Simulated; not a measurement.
# Sc2Fe4, PBE: a self-consistent calculation at fixed positions

Program: an electronic-structure code (development build), plane waves with its own PAW datasets. The cell matches entry 1523284 of the Crystallography Open Database, at 1.044 times its volume per atom.

## Input

Lengths are in Å, energies in eV and positions fractional. Keys for the starting density, mixing and convergence are left out.

```yaml
crystal:
  lattice:
    - [0.0, 3.570064, 3.570064]
    - [3.570064, 0.0, 3.570064]
    - [3.570064, 3.570064, 0.0]
  atoms:
    - { symbol: Sc, position: [0.0, 0.0, 0.0] }
    - { symbol: Sc, position: [0.25, 0.25, 0.25] }
    - { symbol: Fe, position: [0.625, 0.625, 0.625] }
    - { symbol: Fe, position: [0.125, 0.625, 0.625] }
    - { symbol: Fe, position: [0.625, 0.625, 0.125] }
    - { symbol: Fe, position: [0.625, 0.125, 0.625] }
kpoints:
  mp_grid: { grid: [5, 5, 5], shift: [0.0, 0.0, 0.0] }
magnetization:
  spin_polarized: false
scf:
  occupations: { method: fermi_dirac }
  lower_state_search: "off"
hamiltonian:
  pseudopotentials: { kind: paw }
  xc: pbe
basis:
  ecutwfc: 420
```

## Result

- Free energy: -22194.0598 eV per cell, -3699.0100 eV per atom (its zero depends on the PAW datasets)
- Energy extrapolated to zero smearing: -22193.8512 eV per cell
- Valence electrons: 86
- k-points at the start of the run: 10
- Spin: not polarised

Electrons near each atom are the smooth valence density's integral over a sphere (radii in Å: Sc 1.40, Fe 1.40). The spheres may overlap, only waves up to 11 Å⁻¹ are summed, and the values aren't ionic charges.

| Atom | Electrons |
|---|---|
| Sc 1 | 9.56 |
| Sc 2 | 9.56 |
| Fe 3 | 15.79 |
| Fe 4 | 15.79 |
| Fe 5 | 15.79 |
| Fe 6 | 15.79 |

Long-wave Fourier components of the smooth valence density, as its integral over the cell times exp(-iG·r), in electrons:

| h k l | d, Å | Re | Im |
|---|---|---|---|
| 0 0 1 | 4.122 | -10.8 | 10.8 |
| 0 1 0 | 4.122 | -10.8 | 10.8 |
| 1 0 0 | 4.122 | -10.8 | 10.8 |
| 1 1 1 | 4.122 | -10.8 | -10.8 |
| 0 1 -1 | 2.524 | 10.7 | 0.00 |
| 1 0 -1 | 2.524 | 10.7 | 0.00 |
| 1 1 2 | 2.524 | 10.7 | 0.00 |
| 1 2 1 | 2.524 | 10.7 | 0.00 |
| 1 -1 0 | 2.524 | 10.7 | 0.00 |
| 2 1 1 | 2.524 | 10.7 | 0.00 |
| 0 1 2 | 2.153 | 17.1 | 17.1 |
| 0 2 1 | 2.153 | 17.1 | 17.1 |
| 1 0 2 | 2.153 | 17.1 | 17.1 |
| 1 1 -1 | 2.153 | 17.1 | -17.1 |

This state isn't known to be the ground state.
